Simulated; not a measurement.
# Y2O2Cl2, r2SCAN: a self-consistent calculation at fixed positions

Program: an electronic-structure code (development build), plane waves with its own PAW datasets. The cell is strained, with displaced atoms. It was generated, and needn't be a real material.

## Input

Lengths are in Å, energies in eV and positions fractional. Keys for the starting density, mixing and convergence are left out.

```yaml
crystal:
  lattice:
    - [3.923696, 0.008601, -0.017077]
    - [0.008601, 3.872273, 0.007102]
    - [-0.028864, 0.012004, 6.462984]
  atoms:
    - { symbol: "Y", position: [0.018587, 0.506144, 0.181304] }
    - { symbol: "Y", position: [0.538951, 0.990491, 0.832841] }
    - { symbol: O, position: [0.955584, 0.023461, 0.012588] }
    - { symbol: O, position: [0.476419, 0.503508, 0.979645] }
    - { symbol: Cl, position: [0.001933, 0.532031, 0.646388] }
    - { symbol: Cl, position: [0.516996, 0.026501, 0.36416] }
kpoints:
  mp_grid: { grid: [5, 5, 3], shift: [0.0, 0.5, 0.5] }
magnetization:
  spin_polarized: false
scf:
  occupations: { method: cold, width: 0.1917 }
  lower_state_search: "off"
hamiltonian:
  pseudopotentials: { kind: paw }
  xc: r2scan
basis:
  ecutwfc: 500
```

## Result

- Free energy: -11038.2814 eV per cell, -1839.7136 eV per atom (its zero depends on the PAW datasets)
- Energy extrapolated to zero smearing: -11038.2814 eV per cell
- Valence electrons: 48
- k-points at the start of the run: 38
- Spin: not polarised

Electrons near each atom are the smooth valence density's integral over a sphere (radii in Å: Y 1.40, O 0.95, Cl 1.28). The spheres may overlap, only waves up to 11 Å⁻¹ are summed, and the values aren't ionic charges.

| Atom | Electrons |
|---|---|
| Y 1 | 8.89 |
| Y 2 | 9.17 |
| O 3 | 5.84 |
| O 4 | 5.81 |
| Cl 5 | 6.32 |
| Cl 6 | 6.31 |

Long-wave Fourier components of the smooth valence density, as the integral over the cell of the density times exp(-iG·r), in electrons:

| h k l | d, Å | Re | Im |
|---|---|---|---|
| 0 0 1 | 6.463 | 12.0 | 0.22 |
| 1 0 0 | 3.924 | 0.00 | 1.98 |
| 0 1 0 | 3.872 | -0.01 | 0.18 |
| 1 0 -1 | 3.367 | 0.95 | 5.76 |
| 1 0 1 | 3.341 | -1.63 | -4.13 |
| 0 1 1 | 3.327 | -1.11 | 2.77 |
| 0 1 -1 | 3.316 | 1.57 | -3.55 |
| 0 0 2 | 3.231 | 1.39 | 1.14 |
| 1 1 0 | 2.762 | -6.80 | 4.23 |
| 1 -1 0 | 2.750 | -7.15 | 3.55 |
| 1 1 -1 | 2.543 | 7.48 | 0.68 |
| 1 -1 -1 | 2.538 | 7.70 | 3.14 |
| 1 1 1 | 2.537 | 7.46 | 1.14 |
| 1 -1 1 | 2.522 | 6.68 | 4.01 |

This state isn't known to be the ground state.
